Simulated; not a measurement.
# Bi2Cd2I2Se4, r2SCAN: a self-consistent calculation at fixed positions

Program: an electronic-structure code (development build), plane waves with its own PAW datasets. The cell matches entry 4001496 of the Crystallography Open Database, at 1.047 times its volume per atom.

## Input

Lengths are in Å, energies in eV and positions fractional. Keys for the starting density, mixing and convergence are left out.

```yaml
crystal:
  lattice:
    - [0.0, 4.256264, 0.0]
    - [6.934197, -2.128132, 0.0]
    - [0.15895, 0.0, -10.348041]
  atoms:
    - { symbol: Bi, position: [0.28679, 0.57358, 0.31286] }
    - { symbol: Bi, position: [0.71321, 0.42642, 0.68714] }
    - { symbol: Cd, position: [0.0, 0.0, 0.5] }
    - { symbol: Cd, position: [0.0, 0.0, 0.0] }
    - { symbol: I, position: [0.36088, 0.72176, 0.9234] }
    - { symbol: I, position: [0.63912, 0.27824, 0.0766] }
    - { symbol: Se, position: [0.92128, 0.84256, 0.25835] }
    - { symbol: Se, position: [0.07872, 0.15744, 0.74165] }
    - { symbol: Se, position: [0.35803, 0.71606, 0.55798] }
    - { symbol: Se, position: [0.64197, 0.28394, 0.44202] }
kpoints:
  mp_grid: { grid: [5, 3, 2], shift: [0.0, 0.0, 0.5] }
magnetization:
  spin_polarized: false
scf:
  occupations: { method: fermi_dirac, width: 0.0106 }
  lower_state_search: "off"
hamiltonian:
  pseudopotentials: { kind: paw }
  xc: r2scan
basis:
  ecutwfc: 500
```

## Result

- Free energy: -78332.7722 eV per cell, -7833.2772 eV per atom (its zero depends on the PAW datasets)
- Energy extrapolated to zero smearing: -78332.7722 eV per cell
- Valence electrons: 168
- k-points at the start of the run: 15
- Spin: not polarised

Electrons near each atom are the smooth valence density's integral over a sphere (radii in Å: Bi 1.40, Cd 1.40, I 1.40, Se 1.40). The spheres may overlap, only waves up to 11 Å⁻¹ are summed, and the values aren't ionic charges.

| Atom | Electrons |
|---|---|
| Bi 1 | 12.60 |
| Bi 2 | 12.60 |
| Cd 3 | 18.56 |
| Cd 4 | 18.52 |
| I 5 | 15.09 |
| I 6 | 15.09 |
| Se 7 | 14.98 |
| Se 8 | 14.98 |
| Se 9 | 14.98 |
| Se 10 | 14.98 |

Long-wave Fourier components of the smooth valence density, as its integral over the cell times exp(-iG·r), in electrons:

| h k l | d, Å | Re | Im |
|---|---|---|---|
| 0 0 1 | 10.348 | -12.5 | 0.00 |
| 0 1 0 | 6.933 | 18.1 | 0.00 |
| 0 1 1 | 5.801 | 19.2 | 0.00 |
| 0 1 -1 | 5.720 | -1.98 | 0.00 |
| 0 0 2 | 5.174 | 27.1 | 0.00 |
| 0 1 2 | 4.178 | 11.4 | 0.00 |
| 0 1 -2 | 4.117 | 36.2 | 0.00 |
| 1 0 0 | 4.069 | 17.2 | 0.00 |
| 1 -1 0 | 4.069 | 17.2 | 0.00 |
| 1 0 1 | 3.792 | 11.3 | 0.00 |
| 1 -1 -1 | 3.792 | 11.3 | 0.00 |
| 1 0 -1 | 3.781 | -8.56 | 0.00 |
| 1 -1 1 | 3.781 | -8.56 | 0.00 |
| 0 2 0 | 3.467 | -12.3 | 0.00 |

This state isn't known to be the ground state.
